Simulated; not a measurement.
# Se4Ti2, PBE with spin-orbit coupling: a self-consistent calculation at fixed positions

Program: an electronic-structure code (development build), plane waves with its own PAW datasets. The cell is a known structure type with other elements put in, at an estimated volume. It was generated, and needn't be a real material.

## Input

Lengths are in Å, energies in eV and positions fractional. Keys for the starting density, mixing and convergence are left out.

```yaml
crystal:
  lattice:
    - [6.540292, 0.0, 0.0]
    - [-1.635073, 2.832034, 0.0]
    - [-1.635073, 0.944011, 6.421089]
  atoms:
    - { symbol: Se, position: [0.37485, 0.2503, 0.249] }
    - { symbol: Se, position: [0.87485, 0.2503, 0.249] }
    - { symbol: Ti, position: [0.16665, 0.6667, 0.0], spin: 1, spin_axis: [-0.2443, 0.14105, 0.95939] }
    - { symbol: Ti, position: [0.66665, 0.6667, 0.0], spin: 1, spin_axis: [-0.2443, 0.14105, 0.95939] }
    - { symbol: Se, position: [0.29165, 0.4167, 0.75] }
    - { symbol: Se, position: [0.79165, 0.4167, 0.75] }
kpoints:
  mp_grid: { grid: [3, 6, 3], shift: [0.0, 0.5, 0.5] }
magnetization:
  noncollinear: true
  spin_orbit: true
scf:
  occupations: { method: fermi_dirac }
hamiltonian:
  pseudopotentials: { kind: paw_fr }
  xc: pbe
basis:
  ecutwfc: 420
```

## Result

- Free energy: -26881.7150 eV per cell, -4480.2858 eV per atom (its zero depends on the PAW datasets)
- Energy extrapolated to zero smearing: -26881.6826 eV per cell
- Valence electrons: 88
- k-points at the start of the run: 54
- Spin: spinor wavefunctions, with every site's spin moment under 0.01 μB

Electrons near each atom are the smooth valence density's integral over a sphere (radii in Å: Se 1.40, Ti 1.40). The spheres may overlap, only waves up to 11 Å⁻¹ are summed, and the values aren't ionic charges.

| Atom | Electrons |
|---|---|
| Se 1 | 15.21 |
| Se 2 | 15.21 |
| Ti 3 | 11.33 |
| Ti 4 | 11.33 |
| Se 5 | 15.20 |
| Se 6 | 15.20 |

Long-wave Fourier components of the smooth valence density, as its integral over the cell times exp(-iG·r), in electrons:

| h k l | d, Å | Re | Im |
|---|---|---|---|
| 0 0 1 | 6.421 | 21.2 | 0.00 |
| 0 0 2 | 3.211 | -30.1 | -0.29 |
| 0 1 0 | 2.802 | -25.1 | -19.3 |
| 2 0 0 | 2.802 | -25.1 | 19.3 |
| 2 -1 -1 | 2.802 | -25.1 | -19.3 |
| 0 1 1 | 2.717 | -17.0 | -6.14 |
| 2 0 -1 | 2.717 | -17.0 | 6.14 |
| 2 -1 0 | 2.717 | -17.0 | -6.13 |
| 0 1 -1 | 2.441 | 3.19 | 26.5 |
| 2 -1 -2 | 2.441 | 3.18 | 26.4 |
| 2 0 1 | 2.441 | 3.20 | -26.5 |
| 0 1 2 | 2.282 | 9.35 | 36.2 |
| 2 0 -2 | 2.282 | 9.36 | -36.2 |
| 2 -1 1 | 2.282 | 9.36 | 36.2 |

This state isn't known to be the ground state.
